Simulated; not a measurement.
# Ga6Sn, PBE: a self-consistent calculation at fixed positions

Program: an electronic-structure code (development build), plane waves with its own PAW datasets. The cell is a known structure type with other elements put in, then strained and with its atoms displaced. It was generated, and needn't be a real material.

## Input

Lengths are in Å, energies in eV and positions fractional. Keys for the starting density, mixing and convergence are left out.

```yaml
crystal:
  lattice:
    - [5.50102, 0.039419, 0.015277]
    - [0.039419, 5.51428, -0.003492]
    - [0.015277, -0.003492, 5.451444]
  atoms:
    - { symbol: Ga, position: [0.198391, 0.48224, 0.470399] }
    - { symbol: Ga, position: [0.551026, 0.206601, 0.547273] }
    - { symbol: Ga, position: [0.795537, 0.471508, 0.505848] }
    - { symbol: Ga, position: [0.501279, 0.834406, 0.495183] }
    - { symbol: Ga, position: [0.521817, 0.562284, 0.221655] }
    - { symbol: Ga, position: [0.507493, 0.474957, 0.789226] }
    - { symbol: Sn, position: [0.008392, 0.977903, 0.994953] }
kpoints:
  mp_grid: { grid: [3, 3, 4], shift: [0.0, 0.5, 0.5] }
magnetization:
  spin_polarized: false
scf:
  occupations: { method: fermi_dirac }
  lower_state_search: "off"
hamiltonian:
  pseudopotentials: { kind: paw }
  xc: pbe
basis:
  ecutwfc: 420
```

## Result

- Free energy: -28713.8193 eV per cell, -4101.9742 eV per atom (its zero depends on the PAW datasets)
- Energy extrapolated to zero smearing: -28713.7699 eV per cell
- Valence electrons: 92
- k-points at the start of the run: 18
- Spin: not polarised

Electrons near each atom are the smooth valence density's integral over a sphere (radii in Å: Ga 1.40, Sn 1.40). The spheres may overlap, only waves up to 11 Å⁻¹ are summed, and the values aren't ionic charges.

| Atom | Electrons |
|---|---|
| Ga 1 | 12.46 |
| Ga 2 | 13.29 |
| Ga 3 | 13.08 |
| Ga 4 | 12.71 |
| Ga 5 | 12.74 |
| Ga 6 | 12.85 |
| Sn 7 | 11.83 |

Long-wave Fourier components of the smooth valence density, as its integral over the cell times exp(-iG·r), in electrons:

| h k l | d, Å | Re | Im |
|---|---|---|---|
| 0 1 0 | 5.514 | -24.4 | -0.31 |
| 1 0 0 | 5.500 | -26.8 | 5.35 |
| 0 0 1 | 5.451 | -28.8 | 1.50 |
| 1 1 0 | 3.922 | 18.6 | -2.68 |
| 1 0 1 | 3.883 | 16.7 | -6.30 |
| 0 1 -1 | 3.879 | 9.33 | 3.24 |
| 0 1 1 | 3.874 | 26.1 | 7.21 |
| 1 -1 0 | 3.867 | 11.8 | -0.14 |
| 1 0 -1 | 3.861 | 20.9 | -0.97 |
| 1 1 1 | 3.188 | 14.6 | 2.48 |
| 1 1 -1 | 3.179 | 28.1 | -2.10 |
| 1 -1 1 | 3.161 | 36.6 | -3.88 |
| 1 -1 -1 | 3.147 | 19.1 | -1.96 |
| 0 2 0 | 2.757 | 26.6 | 6.67 |

This state isn't known to be the ground state.
